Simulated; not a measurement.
# PbSb, PBE: a self-consistent calculation at fixed positions

Program: an electronic-structure code (development build), plane waves with its own PAW datasets. The cell is a known structure type with other elements put in, at an estimated volume. It was generated, and needn't be a real material.

## Input

Lengths are in Å, energies in eV and positions fractional. Keys for the starting density, mixing and convergence are left out.

```yaml
crystal:
  lattice:
    - [0.0, 3.172013, 3.172013]
    - [3.172013, 0.0, 3.172013]
    - [3.172013, 3.172013, 0.0]
  atoms:
    - { symbol: Pb, position: [0.0, 0.0, 0.0] }
    - { symbol: Sb, position: [0.5, 0.5, 0.5] }
kpoints:
  mp_grid: { grid: [5, 5, 5], shift: [0.0, 0.0, 0.0] }
magnetization:
  spin_polarized: false
scf:
  occupations: { method: fermi_dirac }
  lower_state_search: "off"
hamiltonian:
  pseudopotentials: { kind: paw }
  xc: pbe
basis:
  ecutwfc: 420
```

## Result

- Free energy: -18390.7438 eV per cell, -9195.3719 eV per atom (its zero depends on the PAW datasets)
- Energy extrapolated to zero smearing: -18390.7153 eV per cell
- Valence electrons: 29
- k-points at the start of the run: 10
- Spin: not polarised

Electrons near each atom are the smooth valence density's integral over a sphere (radii in Å: Pb 1.40, Sb 1.40). The spheres may overlap, only waves up to 11 Å⁻¹ are summed, and the values aren't ionic charges.

| Atom | Electrons |
|---|---|
| Pb 1 | 11.97 |
| Sb 2 | 13.04 |

Long-wave Fourier components of the smooth valence density, as its integral over the cell times exp(-iG·r), in electrons:

| h k l | d, Å | Re | Im |
|---|---|---|---|
| 0 1 0 | 3.663 | -1.34 | 0.00 |
| 1 0 0 | 3.663 | -1.34 | 0.00 |
| 1 1 1 | 3.663 | -1.34 | 0.00 |
| 0 0 1 | 3.663 | -1.34 | 0.00 |
| 0 1 1 | 3.172 | 17.1 | 0.00 |
| 1 0 1 | 3.172 | 17.1 | 0.00 |
| 1 1 0 | 3.172 | 17.1 | 0.00 |
| 1 1 2 | 2.243 | 11.8 | 0.00 |
| 1 2 1 | 2.243 | 11.8 | 0.00 |
| 1 -1 0 | 2.243 | 11.8 | 0.00 |
| 2 1 1 | 2.243 | 11.8 | 0.00 |
| 0 1 -1 | 2.243 | 11.8 | 0.00 |
| 1 0 -1 | 2.243 | 11.8 | 0.00 |
| 0 1 2 | 1.913 | -1.59 | 0.00 |

This state isn't known to be the ground state.
